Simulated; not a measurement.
# Si4Cu4Ho3, r2SCAN: a self-consistent calculation at fixed positions

Program: an electronic-structure code (development build), plane waves with its own PAW datasets. The cell is a known structure type with other elements put in, at an estimated volume. It was generated, and needn't be a real material.

## Input

Lengths are in Å, energies in eV and positions fractional. Keys for the starting density, mixing and convergence are left out.

```yaml
crystal:
  lattice:
    - [0.0, 0.0, 4.078212]
    - [0.0, -6.478277, 0.0]
    - [6.773194, 3.239139, -2.039106]
  atoms:
    - { symbol: Si, position: [0.5, 0.804, 0.0] }
    - { symbol: Si, position: [0.5, 0.196, 0.0] }
    - { symbol: Cu, position: [0.3316, 0.1416, 0.6632] }
    - { symbol: Cu, position: [0.6684, 0.8584, 0.3368] }
    - { symbol: Cu, position: [0.3316, 0.5216, 0.6632] }
    - { symbol: Cu, position: [0.6684, 0.4784, 0.3368] }
    - { symbol: Ho, position: [0.1293, 0.1293, 0.2586] }
    - { symbol: Ho, position: [0.8707, 0.8707, 0.7414] }
    - { symbol: Ho, position: [0.0, 0.5, 0.0] }
    - { symbol: Si, position: [0.211, 0.711, 0.422] }
    - { symbol: Si, position: [0.789, 0.289, 0.578] }
kpoints:
  mp_grid: { grid: [5, 3, 3], shift: [0.0, 0.0, 0.5] }
magnetization:
  spin_polarized: false
scf:
  occupations: { method: fermi_dirac }
hamiltonian:
  pseudopotentials: { kind: paw }
  xc: r2scan
basis:
  ecutwfc: 500
```

## Result

- Free energy: -63071.2343 eV per cell, -5733.7486 eV per atom (its zero depends on the PAW datasets)
- Energy extrapolated to zero smearing: -63070.6650 eV per cell
- Valence electrons: 155
- k-points at the start of the run: 23 (the crystal's symmetry wasn't imposed)
- Spin: not polarised

Electrons near each atom are the smooth valence density's integral over a sphere (radii in Å: Si 1.40, Cu 1.40, Ho 1.40). The spheres may overlap, only waves up to 11 Å⁻¹ are summed, and the values aren't ionic charges.

| Atom | Electrons |
|---|---|
| Si 1 | 3.56 |
| Si 2 | 3.56 |
| Cu 3 | 18.86 |
| Cu 4 | 18.86 |
| Cu 5 | 18.86 |
| Cu 6 | 18.86 |
| Ho 7 | 18.99 |
| Ho 8 | 18.99 |
| Ho 9 | 19.06 |
| Si 10 | 3.55 |
| Si 11 | 3.55 |

Long-wave Fourier components of the smooth valence density, as its integral over the cell times exp(-iG·r), in electrons:

| h k l | d, Å | Re | Im |
|---|---|---|---|
| 0 0 1 | 6.773 | -19.5 | 0.00 |
| 0 1 -1 | 5.844 | -5.28 | 0.00 |
| 0 1 0 | 5.844 | -5.28 | 0.00 |
| 1 0 0 | 3.905 | 2.96 | 0.00 |
| 1 0 -1 | 3.905 | 2.96 | 0.00 |
| 0 1 -2 | 3.704 | -11.9 | 0.00 |
| 0 1 1 | 3.704 | -11.9 | 0.00 |
| 1 1 -1 | 3.451 | 33.4 | 0.00 |
| 1 -1 0 | 3.451 | 33.4 | 0.00 |
| 0 0 2 | 3.387 | -38.2 | 0.00 |
| 0 2 -1 | 3.239 | -0.71 | 0.00 |
| 1 1 -2 | 3.075 | -25.2 | 0.00 |
| 1 -1 1 | 3.075 | -25.2 | 0.00 |
| 1 1 0 | 3.075 | -25.2 | 0.00 |

This state isn't known to be the ground state.
